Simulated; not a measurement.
# Ir3Zr, a composed functional: a self-consistent calculation at fixed positions

Program: an electronic-structure code (development build), plane waves with its own PAW datasets. The cell matches entry 1523584 of the Crystallography Open Database, at 0.964 times its volume per atom.

## Input

Lengths are in Å, energies in eV and positions fractional. Keys for the starting density, mixing and convergence are left out.

```yaml
crystal:
  lattice:
    - [3.89237292, 0.0, 0.0]
    - [0.0, 3.89237292, 0.0]
    - [0.0, 0.0, 3.89237292]
  atoms:
    - { symbol: Ir, position: [0.0, 0.5, 0.5] }
    - { symbol: Ir, position: [0.5, 0.0, 0.5] }
    - { symbol: Ir, position: [0.5, 0.5, 0.0] }
    - { symbol: Zr, position: [0.0, 0.0, 0.0] }
kpoints:
  mp_grid: { grid: [5, 5, 5], shift: [0.0, 0.0, 0.0] }
magnetization:
  spin_polarized: false
scf:
  occupations: { method: gaussian, width: 0.2202 }
  lower_state_search: "off"
hamiltonian:
  pseudopotentials: { kind: paw }
  xc: { exchange: slater, correlation: lyp }
basis:
  ecutwfc: 420
```

## Result

- Free energy: -38713.4977 eV per cell, -9678.3744 eV per atom (its zero depends on the PAW datasets)
- Energy extrapolated to zero smearing: -38713.4752 eV per cell
- Valence electrons: 63
- k-points at the start of the run: 10
- Spin: not polarised

Electrons near each atom are the smooth valence density's integral over a sphere (radii in Å: Ir 1.40, Zr 1.40). The spheres may overlap, only waves up to 11 Å⁻¹ are summed, and the values aren't ionic charges.

| Atom | Electrons |
|---|---|
| Ir 1 | 16.25 |
| Ir 2 | 16.25 |
| Ir 3 | 16.25 |
| Zr 4 | 10.56 |

Long-wave Fourier components of the smooth valence density, as its integral over the cell times exp(-iG·r), in electrons:

| h k l | d, Å | Re | Im |
|---|---|---|---|
| 0 0 1 | 3.892 | -4.51 | 0.00 |
| 0 1 0 | 3.892 | -4.51 | 0.00 |
| 1 0 0 | 3.892 | -4.51 | 0.00 |
| 0 1 1 | 2.752 | -3.74 | 0.00 |
| 0 1 -1 | 2.752 | -3.74 | 0.00 |
| 1 0 1 | 2.752 | -3.74 | 0.00 |
| 1 0 -1 | 2.752 | -3.74 | 0.00 |
| 1 1 0 | 2.752 | -3.74 | 0.00 |
| 1 -1 0 | 2.752 | -3.74 | 0.00 |
| 1 1 1 | 2.247 | 24.5 | 0.00 |
| 1 1 -1 | 2.247 | 24.5 | 0.00 |
| 1 -1 1 | 2.247 | 24.5 | 0.00 |
| 1 -1 -1 | 2.247 | 24.5 | 0.00 |
| 0 0 2 | 1.946 | 19.0 | 0.00 |

This state isn't known to be the ground state.
